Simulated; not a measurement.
# Mg2V4O8, r2SCAN: a self-consistent calculation at fixed positions

Program: an electronic-structure code (development build), plane waves with its own PAW datasets. The cell is a known structure type with other elements put in, at an estimated volume. It was generated, and needn't be a real material.

## Input

Lengths are in Å, energies in eV and positions fractional. Keys for the starting density, mixing and convergence are left out.

```yaml
crystal:
  lattice:
    - [0.0, 4.255216, 4.255216]
    - [4.255216, 0.0, 4.255216]
    - [4.255216, 4.255216, 0.0]
  atoms:
    - { symbol: Mg, position: [0.0, 0.0, 0.0] }
    - { symbol: Mg, position: [0.25, 0.25, 0.25] }
    - { symbol: V, position: [0.625, 0.625, 0.625] }
    - { symbol: V, position: [0.125, 0.625, 0.625] }
    - { symbol: V, position: [0.625, 0.625, 0.125] }
    - { symbol: V, position: [0.625, 0.125, 0.625] }
    - { symbol: O, position: [0.385, 0.385, 0.385] }
    - { symbol: O, position: [0.405, 0.865, 0.865] }
    - { symbol: O, position: [0.385, 0.385, 0.845] }
    - { symbol: O, position: [0.865, 0.405, 0.865] }
    - { symbol: O, position: [0.845, 0.385, 0.385] }
    - { symbol: O, position: [0.865, 0.865, 0.865] }
    - { symbol: O, position: [0.385, 0.845, 0.385] }
    - { symbol: O, position: [0.865, 0.865, 0.405] }
kpoints:
  mp_grid: { grid: [4, 4, 4], shift: [0.0, 0.0, 0.0] }
magnetization:
  spin_polarized: false
scf:
  occupations: { method: fermi_dirac, width: 0.0167 }
  lower_state_search: "off"
hamiltonian:
  pseudopotentials: { kind: paw }
  xc: r2scan
basis:
  ecutwfc: 500
```

## Result

- Free energy: -20083.7715 eV per cell, -1434.5551 eV per atom (its zero depends on the PAW datasets)
- Energy extrapolated to zero smearing: -20083.7627 eV per cell
- Valence electrons: 120
- k-points at the start of the run: 8
- Spin: not polarised

Electrons near each atom are the smooth valence density's integral over a sphere (radii in Å: Mg 1.40, V 1.40, O 0.95). The spheres may overlap, only waves up to 11 Å⁻¹ are summed, and the values aren't ionic charges.

| Atom | Electrons |
|---|---|
| Mg 1 | 9.66 |
| Mg 2 | 9.66 |
| V 3 | 12.64 |
| V 4 | 12.64 |
| V 5 | 12.64 |
| V 6 | 12.64 |
| O 7 | 5.77 |
| O 8 | 5.77 |
| O 9 | 5.77 |
| O 10 | 5.77 |
| O 11 | 5.77 |
| O 12 | 5.77 |
| O 13 | 5.77 |
| O 14 | 5.77 |

Long-wave Fourier components of the smooth valence density, as its integral over the cell times exp(-iG·r), in electrons:

| h k l | d, Å | Re | Im |
|---|---|---|---|
| 0 0 1 | 4.913 | -9.48 | 9.48 |
| 0 1 0 | 4.913 | -9.48 | 9.48 |
| 1 0 0 | 4.913 | -9.48 | 9.48 |
| 1 1 1 | 4.913 | -9.48 | -9.48 |
| 0 1 -1 | 3.009 | 14.7 | 0.00 |
| 1 0 -1 | 3.009 | 14.7 | 0.00 |
| 1 1 2 | 3.009 | 14.7 | 0.00 |
| 1 2 1 | 3.009 | 14.7 | 0.00 |
| 1 -1 0 | 3.009 | 14.7 | 0.00 |
| 2 1 1 | 3.009 | 14.7 | 0.00 |
| 0 1 2 | 2.566 | 16.3 | 16.3 |
| 0 2 1 | 2.566 | 16.3 | 16.3 |
| 1 0 2 | 2.566 | 16.3 | 16.3 |
| 1 1 -1 | 2.566 | 16.3 | -16.3 |

This state isn't known to be the ground state.
